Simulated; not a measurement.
# K2Rh4P4, PBE: a self-consistent calculation at fixed positions

Program: an electronic-structure code (development build), plane waves with its own PAW datasets. The cell is strained, with displaced atoms. It was generated, and needn't be a real material.

## Input

Lengths are in Å, energies in eV and positions fractional. Keys for the starting density, mixing and convergence are left out.

```yaml
crystal:
  lattice:
    - [-1.865055, 2.051431, 6.510109]
    - [3.870051, -0.006753, 0.043875]
    - [-0.013506, 7.8144, 0.113002]
  atoms:
    - { symbol: K, position: [0.030356, 0.061863, 0.98526] }
    - { symbol: K, position: [0.000288, 0.040234, 0.505047] }
    - { symbol: Rh, position: [0.478411, 0.177414, 0.628412] }
    - { symbol: Rh, position: [0.515371, 0.267716, 0.105354] }
    - { symbol: Rh, position: [0.453081, 0.661422, 0.885902] }
    - { symbol: Rh, position: [0.482364, 0.74207, 0.387086] }
    - { symbol: P, position: [0.742047, 0.385428, 0.297412] }
    - { symbol: P, position: [0.753069, 0.343877, 0.799965] }
    - { symbol: P, position: [0.27657, 0.656463, 0.181085] }
    - { symbol: P, position: [0.317274, 0.657534, 0.697203] }
kpoints:
  mp_grid: { grid: [3, 5, 3], shift: [0.5, 0.5, 0.5] }
magnetization:
  spin_polarized: false
scf:
  occupations: { method: fermi_dirac }
  lower_state_search: "off"
hamiltonian:
  pseudopotentials: { kind: paw }
  xc: pbe
basis:
  ecutwfc: 420
```

## Result

- Free energy: -31713.3105 eV per cell, -3171.3311 eV per atom (its zero depends on the PAW datasets)
- Energy extrapolated to zero smearing: -31713.2498 eV per cell
- Valence electrons: 106
- k-points at the start of the run: 23
- Spin: not polarised

Electrons near each atom are the smooth valence density's integral over a sphere (radii in Å: K 1.40, Rh 1.40, P 1.39). The spheres may overlap, only waves up to 11 Å⁻¹ are summed, and the values aren't ionic charges.

| Atom | Electrons |
|---|---|
| K 1 | 7.91 |
| K 2 | 7.89 |
| Rh 3 | 16.69 |
| Rh 4 | 16.36 |
| Rh 5 | 16.81 |
| Rh 6 | 16.37 |
| P 7 | 4.39 |
| P 8 | 4.36 |
| P 9 | 4.74 |
| P 10 | 6.10 |

Long-wave Fourier components of the smooth valence density, as its integral over the cell times exp(-iG·r), in electrons:

| h k l | d, Å | Re | Im |
|---|---|---|---|
| 0 0 1 | 7.422 | 1.89 | 2.91 |
| 1 0 0 | 6.500 | -47.4 | -7.78 |
| 1 0 1 | 5.888 | 3.31 | -2.28 |
| 1 0 -1 | 4.272 | -4.50 | -0.19 |
| 1 0 2 | 3.771 | 5.26 | -0.24 |
| 0 1 0 | 3.732 | 2.04 | -3.86 |
| 0 0 2 | 3.711 | 10.0 | 0.28 |
| 1 -1 0 | 3.686 | 3.34 | 3.42 |
| 0 1 1 | 3.446 | -7.16 | -2.11 |
| 1 -1 1 | 3.439 | 5.08 | -1.82 |
| 2 0 1 | 3.393 | -8.34 | -1.99 |
| 2 0 0 | 3.250 | 45.4 | 9.88 |
| 0 1 -1 | 3.232 | -10.8 | -5.69 |
| 1 -1 -1 | 3.179 | 4.93 | -2.13 |

This state isn't known to be the ground state.
